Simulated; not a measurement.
# Si2DyB2, PBEsol: a self-consistent calculation at fixed positions

Program: an electronic-structure code (development build), plane waves with its own PAW datasets. The cell is a known structure type with other elements put in, at an estimated volume. It was generated, and needn't be a real material.

## Input

Lengths are in Å, energies in eV and positions fractional. Keys for the starting density, mixing and convergence are left out.

```yaml
crystal:
  lattice:
    - [3.916376, 0.0, 0.0]
    - [-1.958188, 3.391684, 0.0]
    - [0.0, 0.0, 6.147353]
  atoms:
    - { symbol: Si, position: [0.3333, 0.6667, 0.2585] }
    - { symbol: Si, position: [0.6667, 0.3333, 0.7415] }
    - { symbol: Dy, position: [0.0, 0.0, 0.0] }
    - { symbol: B, position: [0.3333, 0.6667, 0.6459] }
    - { symbol: B, position: [0.6667, 0.3333, 0.3541] }
kpoints:
  mp_grid: { grid: [5, 5, 3], shift: [0.0, 0.0, 0.5] }
magnetization:
  spin_polarized: false
scf:
  occupations: { method: gaussian, width: 0.0372 }
  lower_state_search: "off"
hamiltonian:
  pseudopotentials: { kind: paw }
  xc: pbesol
basis:
  ecutwfc: 420
```

## Result

- Free energy: -12038.9844 eV per cell, -2407.7969 eV per atom (its zero depends on the PAW datasets)
- Energy extrapolated to zero smearing: -12038.9614 eV per cell
- Valence electrons: 34
- k-points at the start of the run: 24
- Spin: not polarised

Electrons near each atom are the smooth valence density's integral over a sphere (radii in Å: Si 1.40, Dy 1.40, B 1.15). The spheres may overlap, only waves up to 11 Å⁻¹ are summed, and the values aren't ionic charges.

| Atom | Electrons |
|---|---|
| Si 1 | 3.40 |
| Si 2 | 3.40 |
| Dy 3 | 18.10 |
| B 4 | 2.37 |
| B 5 | 2.37 |

Long-wave Fourier components of the smooth valence density, as its integral over the cell times exp(-iG·r), in electrons:

| h k l | d, Å | Re | Im |
|---|---|---|---|
| 0 0 1 | 6.147 | 14.2 | 0.00 |
| 1 0 0 | 3.392 | 10.7 | 0.00 |
| 0 1 0 | 3.392 | 10.7 | 0.00 |
| 1 -1 0 | 3.392 | 10.7 | 0.00 |
| 0 0 2 | 3.074 | 9.99 | 0.00 |
| 0 1 1 | 2.970 | 13.3 | 0.00 |
| 0 1 -1 | 2.970 | 13.3 | 0.00 |
| 1 0 1 | 2.970 | 13.3 | 0.00 |
| 1 0 -1 | 2.970 | 13.3 | 0.00 |
| 1 -1 1 | 2.970 | 13.3 | 0.00 |
| 1 -1 -1 | 2.970 | 13.3 | 0.00 |
| 1 0 2 | 2.278 | 9.38 | 0.00 |
| 1 0 -2 | 2.278 | 11.6 | 0.00 |
| 0 1 2 | 2.278 | 11.6 | 0.00 |

This state isn't known to be the ground state.
